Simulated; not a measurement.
# KAg4Sb3, HSE06: a self-consistent calculation at fixed positions

Program: an electronic-structure code (development build), plane waves with its own PAW datasets. The cell is a known structure type with other elements put in, at an estimated volume. It was generated, and needn't be a real material.

## Input

Lengths are in Å, energies in eV and positions fractional. Keys for the starting density, mixing and convergence are left out.

```yaml
crystal:
  lattice:
    - [4.50319, 0.0, 0.0]
    - [-2.251595, 3.899882, 0.0]
    - [-2.251595, 1.299961, 12.199462]
  atoms:
    - { symbol: K, position: [0.5, 0.5, 0.5] }
    - { symbol: Ag, position: [0.09027, 0.90973, 0.27081] }
    - { symbol: Ag, position: [0.90973, 0.09027, 0.72919] }
    - { symbol: Ag, position: [0.30177, 0.69823, 0.90531] }
    - { symbol: Ag, position: [0.69823, 0.30177, 0.09469] }
    - { symbol: Sb, position: [0.22904, 0.77096, 0.68712] }
    - { symbol: Sb, position: [0.77096, 0.22904, 0.31288] }
    - { symbol: Sb, position: [0.0, 0.0, 0.0] }
kpoints:
  mp_grid: { grid: [3, 3, 1], shift: [0, 0, 0] }
magnetization:
  spin_polarized: false
scf:
  occupations: { method: fermi_dirac, width: 0.011 }
hamiltonian:
  pseudopotentials: { kind: paw }
  xc: hse06
basis:
  ecutwfc: 420
```

## Result

The hybrid ran on the mesh above. Its free energy and density were then corrected to a 5×5×2 mesh, by adding the change that a PBE run showed between the two meshes.

- Free energy: -51379.6430 eV per cell, -6422.4554 eV per atom (its zero depends on the PAW datasets)
- Valence electrons: 130
- k-points at the start of the run: 4
- Spin: not polarised

Electrons near each atom are the smooth valence density's integral over a sphere (radii in Å: K 1.40, Ag 1.40, Sb 1.40). The spheres may overlap, only waves up to 11 Å⁻¹ are summed, and the values aren't ionic charges.

| Atom | Electrons |
|---|---|
| K 1 | 7.86 |
| Ag 2 | 18.16 |
| Ag 3 | 18.16 |
| Ag 4 | 18.08 |
| Ag 5 | 18.08 |
| Sb 6 | 13.21 |
| Sb 7 | 13.21 |
| Sb 8 | 13.02 |

Long-wave Fourier components of the smooth valence density, as its integral over the cell times exp(-iG·r), in electrons:

| h k l | d, Å | Re | Im |
|---|---|---|---|
| 0 0 1 | 12.200 | 20.5 | 0.00 |
| 0 0 2 | 6.100 | -18.2 | 0.00 |
| 0 0 3 | 4.066 | 30.1 | 0.00 |
| 0 1 0 | 3.878 | 22.6 | 0.00 |
| 1 -1 -1 | 3.878 | 22.6 | 0.00 |
| 1 0 0 | 3.878 | 22.6 | 0.00 |
| 0 1 1 | 3.814 | -14.7 | 0.00 |
| 1 0 -1 | 3.814 | -14.7 | 0.00 |
| 1 -1 0 | 3.814 | -14.7 | 0.00 |
| 0 1 -1 | 3.588 | 22.7 | 0.00 |
| 1 0 1 | 3.588 | 22.7 | 0.00 |
| 1 -1 -2 | 3.588 | 22.7 | 0.00 |
| 0 1 2 | 3.442 | -37.6 | 0.00 |
| 1 0 -2 | 3.442 | -37.6 | 0.00 |

This state isn't known to be the ground state.
